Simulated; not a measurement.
# Si2Mg4, PBE: a self-consistent calculation at fixed positions

Program: an electronic-structure code (development build), plane waves with its own PAW datasets. The cell is a slab in vacuum. It was generated, and needn't be a real material.

## Input

Lengths are in Å, energies in eV and positions fractional. Keys for the starting density, mixing and convergence are left out.

```yaml
crystal:
  lattice:
    - [4.499242, 0.0, 0.0]
    - [2.085016, -3.790011, 0.0]
    - [0.0, 0.0, 15.105151]
  atoms:
    - { symbol: Si, position: [0.823579, 0.839154, 0.161277] }
    - { symbol: Si, position: [0.544271, 0.509448, 0.360865] }
    - { symbol: Mg, position: [0.197645, 0.143597, 0.050667] }
    - { symbol: Mg, position: [0.893711, 0.70732, 0.30878] }
    - { symbol: Mg, position: [0.560864, 0.479976, 0.183157] }
    - { symbol: Mg, position: [0.198298, 0.140821, 0.421516] }
kpoints:
  mp_grid: { grid: [5, 5, 1], shift: [0.0, 0.0, 0.0] }
magnetization:
  spin_polarized: false
scf:
  occupations: { method: fermi_dirac }
  lower_state_search: "off"
hamiltonian:
  pseudopotentials: { kind: paw }
  xc: pbe
basis:
  ecutwfc: 420
```

## Result

- Free energy: -8963.8509 eV per cell, -1493.9751 eV per atom (its zero depends on the PAW datasets)
- Energy extrapolated to zero smearing: -8963.8199 eV per cell
- Valence electrons: 48
- k-points at the start of the run: 13
- Spin: not polarised

Electrons near each atom are the smooth valence density's integral over a sphere (radii in Å: Si 1.40, Mg 1.40). The spheres may overlap, only waves up to 11 Å⁻¹ are summed, and the values aren't ionic charges.

| Atom | Electrons |
|---|---|
| Si 1 | 3.38 |
| Si 2 | 3.39 |
| Mg 3 | 8.67 |
| Mg 4 | 9.35 |
| Mg 5 | 9.19 |
| Mg 6 | 8.90 |

Long-wave Fourier components of the smooth valence density, as its integral over the cell times exp(-iG·r), in electrons:

| h k l | d, Å | Re | Im |
|---|---|---|---|
| 0 0 1 | 15.105 | 0.69 | -32.1 |
| 0 0 2 | 7.553 | -2.68 | 1.83 |
| 0 0 3 | 5.035 | 3.27 | -10.7 |
| 1 0 0 | 3.942 | 2.77 | -4.45 |
| 1 0 1 | 3.814 | -0.02 | -0.81 |
| 1 0 -1 | 3.814 | -6.52 | -0.12 |
| 1 1 0 | 3.795 | -6.19 | -9.39 |
| 0 1 0 | 3.790 | -1.10 | -3.63 |
| 0 0 4 | 3.776 | -4.00 | 0.57 |
| 1 1 1 | 3.680 | 1.42 | 0.17 |
| 1 1 -1 | 3.680 | 5.18 | -3.33 |
| 0 1 1 | 3.676 | 2.29 | 2.84 |
| 0 1 -1 | 3.676 | -3.17 | -8.48 |
| 1 0 2 | 3.495 | 5.03 | -7.99 |

This state isn't known to be the ground state.
